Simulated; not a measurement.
# Cs2F6Co, r2SCAN: a self-consistent calculation at fixed positions

Program: an electronic-structure code (development build), plane waves with its own PAW datasets. The cell is a slab in vacuum. It was generated, and needn't be a real material.

## Input

Lengths are in Å, energies in eV and positions fractional. Keys for the starting density, mixing and convergence are left out.

```yaml
crystal:
  lattice:
    - [6.244216, 0.0, 0.0]
    - [-0.025598, 6.226097, 0.0]
    - [0.0, 0.0, 19.77357787]
  atoms:
    - { symbol: Cs, position: [0.108341, 0.406146, 0.4516989] }
    - { symbol: Cs, position: [0.597939, 0.915275, 0.45883783] }
    - { symbol: F, position: [0.10304, 0.93124, 0.42986657] }
    - { symbol: F, position: [0.789145, 0.589976, 0.56823001] }
    - { symbol: F, position: [0.589291, 0.417514, 0.47864389] }
    - { symbol: F, position: [0.404036, 0.201868, 0.57013344] }
    - { symbol: F, position: [0.41334, 0.600943, 0.56202472] }
    - { symbol: F, position: [0.782147, 0.213541, 0.56917594] }
    - { symbol: Co, position: [0.593825, 0.4024, 0.56743005] }
kpoints:
  mp_grid: { grid: [3, 3, 1], shift: [0.0, 0.0, 0.0] }
magnetization:
  spin_polarized: false
scf:
  occupations: { method: fermi_dirac }
  lower_state_search: "off"
hamiltonian:
  pseudopotentials: { kind: paw }
  xc: r2scan
efield:
  axis: 3
  dipole_correction: true
basis:
  ecutwfc: 500
```

## Result

- Free energy: -21363.8322 eV per cell, -2373.7591 eV per atom (its zero depends on the PAW datasets)
- Energy extrapolated to zero smearing: -21363.7081 eV per cell
- Valence electrons: 77
- k-points at the start of the run: 5
- Spin: not polarised

Electrons near each atom are the smooth valence density's integral over a sphere (radii in Å: Cs 1.40, F 0.96, Co 1.39). The spheres may overlap, only waves up to 11 Å⁻¹ are summed, and the values aren't ionic charges.

| Atom | Electrons |
|---|---|
| Cs 1 | 6.67 |
| Cs 2 | 6.68 |
| F 3 | 6.63 |
| F 4 | 6.77 |
| F 5 | 6.73 |
| F 6 | 6.74 |
| F 7 | 6.78 |
| F 8 | 6.78 |
| Co 9 | 19.76 |

Long-wave Fourier components of the smooth valence density, as the integral over the cell of the density times exp(-iG·r), in electrons:

| h k l | d, Å | Re | Im |
|---|---|---|---|
| 0 0 1 | 19.774 | -70.7 | 9.75 |
| 0 0 2 | 9.887 | 53.6 | -17.3 |
| 0 0 3 | 6.591 | -29.6 | 20.9 |
| 1 0 0 | 6.244 | -21.3 | 13.3 |
| 0 1 0 | 6.226 | -19.2 | -14.8 |
| 1 0 1 | 5.954 | 12.4 | -22.5 |
| 1 0 -1 | 5.954 | 27.4 | -2.15 |
| 0 1 1 | 5.939 | 24.5 | 3.89 |
| 0 1 -1 | 5.939 | 11.4 | 23.2 |
| 1 0 2 | 5.279 | -2.83 | 27.7 |
| 1 0 -2 | 5.279 | -29.3 | -8.31 |
| 0 1 2 | 5.269 | -26.0 | 7.10 |
| 0 1 -2 | 5.269 | -2.83 | -27.4 |
| 0 0 4 | 4.943 | 4.26 | -19.9 |

This state isn't known to be the ground state. Spin polarisation was switched off, and a magnetic state may lie much lower.
